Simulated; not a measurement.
# CoZrO2, a composed functional: a self-consistent calculation at fixed positions

Program: an electronic-structure code (development build), plane waves with its own PAW datasets. The cell is a known structure type with other elements put in, at an estimated volume. It was generated, and needn't be a real material.

## Input

Lengths are in Å, energies in eV and positions fractional. Keys for the starting density, mixing and convergence are left out.

```yaml
crystal:
  lattice:
    - [3.108369, 0.0, 0.0]
    - [-1.554185, 2.69193, 0.0]
    - [-1.554185, 0.89731, 4.906149]
  atoms:
    - { symbol: Co, position: [0.0, 0.0, 0.0], spin: 3.0 }
    - { symbol: Zr, position: [0.5, 0.5, 0.5] }
    - { symbol: O, position: [0.25, 0.75, 0.75] }
    - { symbol: O, position: [0.75, 0.25, 0.25] }
kpoints:
  mp_grid: { grid: [7, 7, 4], shift: [0, 0, 0] }
magnetization:
  spin_polarized: true
scf:
  occupations: { method: fermi_dirac }
hamiltonian:
  pseudopotentials: { kind: paw }
  xc: { exchange: pbe, correlation: pbe, exx: { coeff: 0.441 } }
basis:
  ecutwfc: 420
```

## Result

- Free energy: -10448.5128 eV per cell, -2612.1282 eV per atom (its zero depends on the PAW datasets)
- Energy extrapolated to zero smearing: -10448.5125 eV per cell
- Valence electrons: 41
- k-points at the start of the run: 60
- Spin: collinear
- Total spin moment of the cell: about 3.0 μB

Electrons near each atom are the smooth valence density's integral over a sphere (radii in Å: Co 1.39, Zr 1.40, O 0.95). The spheres may overlap, only waves up to 11 Å⁻¹ are summed, and the values aren't ionic charges. The spin moments are the program's own, from other spheres that don't overlap.

| Atom | Electrons | Spin moment, μB |
|---|---|---|
| Co 1 | 16.67 | 2.00 |
| Zr 2 | 10.44 | 0.31 |
| O 3 | 5.87 | 0.11 |
| O 4 | 5.87 | 0.11 |

Long-wave Fourier components of the smooth valence density, as its integral over the cell times exp(-iG·r), in electrons:

| h k l | d, Å | Re | Im |
|---|---|---|---|
| 0 0 1 | 4.906 | 6.18 | 0.00 |
| 0 1 0 | 2.648 | 6.90 | 0.00 |
| 1 0 0 | 2.648 | 6.90 | 0.00 |
| 1 -1 -1 | 2.648 | 6.90 | 0.00 |
| 0 1 1 | 2.528 | 8.34 | 0.00 |
| 1 0 -1 | 2.528 | 8.34 | 0.00 |
| 1 -1 0 | 2.528 | 8.34 | 0.00 |
| 0 0 2 | 2.453 | 8.19 | 0.00 |
| 0 1 -1 | 2.173 | 20.9 | 0.00 |
| 1 0 1 | 2.173 | 20.9 | 0.00 |
| 1 -1 -2 | 2.173 | 20.9 | 0.00 |
| 0 1 2 | 1.986 | 6.59 | 0.00 |
| 1 0 -2 | 1.986 | 6.59 | 0.00 |
| 1 -1 1 | 1.986 | 6.59 | 0.00 |

This state isn't known to be the ground state.
